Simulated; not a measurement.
# In2Se4Ag2, a composed functional: a self-consistent calculation at fixed positions

Program: an electronic-structure code (development build), plane waves with its own PAW datasets. The cell is a known structure type with other elements put in, at an estimated volume. It was generated, and needn't be a real material.

## Input

Lengths are in Å, energies in eV and positions fractional. Keys for the starting density, mixing and convergence are left out.

```yaml
crystal:
  lattice:
    - [0.0, 6.136967, 0.0]
    - [6.136967, 0.0, 0.0]
    - [3.068484, 3.068484, -5.99401]
  atoms:
    - { symbol: In, position: [0.5, 0.5, 0.0] }
    - { symbol: In, position: [0.25, 0.75, 0.5] }
    - { symbol: Se, position: [0.375, 0.3868, 0.75] }
    - { symbol: Se, position: [0.6132, 0.125, 0.25] }
    - { symbol: Se, position: [0.875, 0.8632, 0.75] }
    - { symbol: Se, position: [0.1368, 0.625, 0.25] }
    - { symbol: Ag, position: [0.0, 0.0, 0.0] }
    - { symbol: Ag, position: [0.75, 0.25, 0.5] }
kpoints:
  mp_grid: { grid: [2, 2, 2], shift: [0, 0, 0] }
magnetization:
  spin_polarized: false
scf:
  occupations: { method: fermi_dirac }
hamiltonian:
  pseudopotentials: { kind: paw }
  xc:
    exchange: pbe
    correlation: pbe
    exx: { coeff: 0.18, omega: 0.151 }
basis:
  ecutwfc: 420
```

## Result

The hybrid ran on the mesh above. Its free energy and density were then corrected to a 4×4×3 mesh, by adding the change that a PBE run showed between the two meshes.

- Free energy: -48271.5485 eV per cell, -6033.9436 eV per atom (its zero depends on the PAW datasets)
- Valence electrons: 128
- k-points at the start of the run: 4
- Spin: not polarised

Electrons near each atom are the smooth valence density's integral over a sphere (radii in Å: In 1.40, Se 1.40, Ag 1.40). The spheres may overlap, only waves up to 11 Å⁻¹ are summed, and the values aren't ionic charges.

| Atom | Electrons |
|---|---|
| In 1 | 11.48 |
| In 2 | 11.48 |
| Se 3 | 15.07 |
| Se 4 | 15.07 |
| Se 5 | 15.07 |
| Se 6 | 15.07 |
| Ag 7 | 18.04 |
| Ag 8 | 18.04 |

Long-wave Fourier components of the smooth valence density, as its integral over the cell times exp(-iG·r), in electrons:

| h k l | d, Å | Re | Im |
|---|---|---|---|
| 0 1 0 | 5.463 | 4.53 | -4.53 |
| 0 1 1 | 5.463 | 4.53 | 4.53 |
| 1 0 0 | 5.463 | 4.53 | 4.53 |
| 1 0 1 | 5.463 | 4.53 | -4.53 |
| 1 1 2 | 3.515 | 44.9 | -47.8 |
| 1 -1 1 | 3.515 | 44.9 | 47.8 |
| 1 -1 -1 | 3.515 | 44.9 | -47.8 |
| 1 1 0 | 3.515 | 44.9 | 47.8 |
| 0 1 2 | 3.349 | 6.74 | -6.74 |
| 0 1 -1 | 3.349 | 6.74 | 6.74 |
| 1 0 2 | 3.349 | 6.74 | 6.74 |
| 1 0 -1 | 3.349 | 6.74 | -6.74 |
| 0 2 1 | 3.068 | -2.82 | 0.00 |
| 2 0 1 | 3.068 | -2.82 | 0.00 |

This state isn't known to be the ground state.
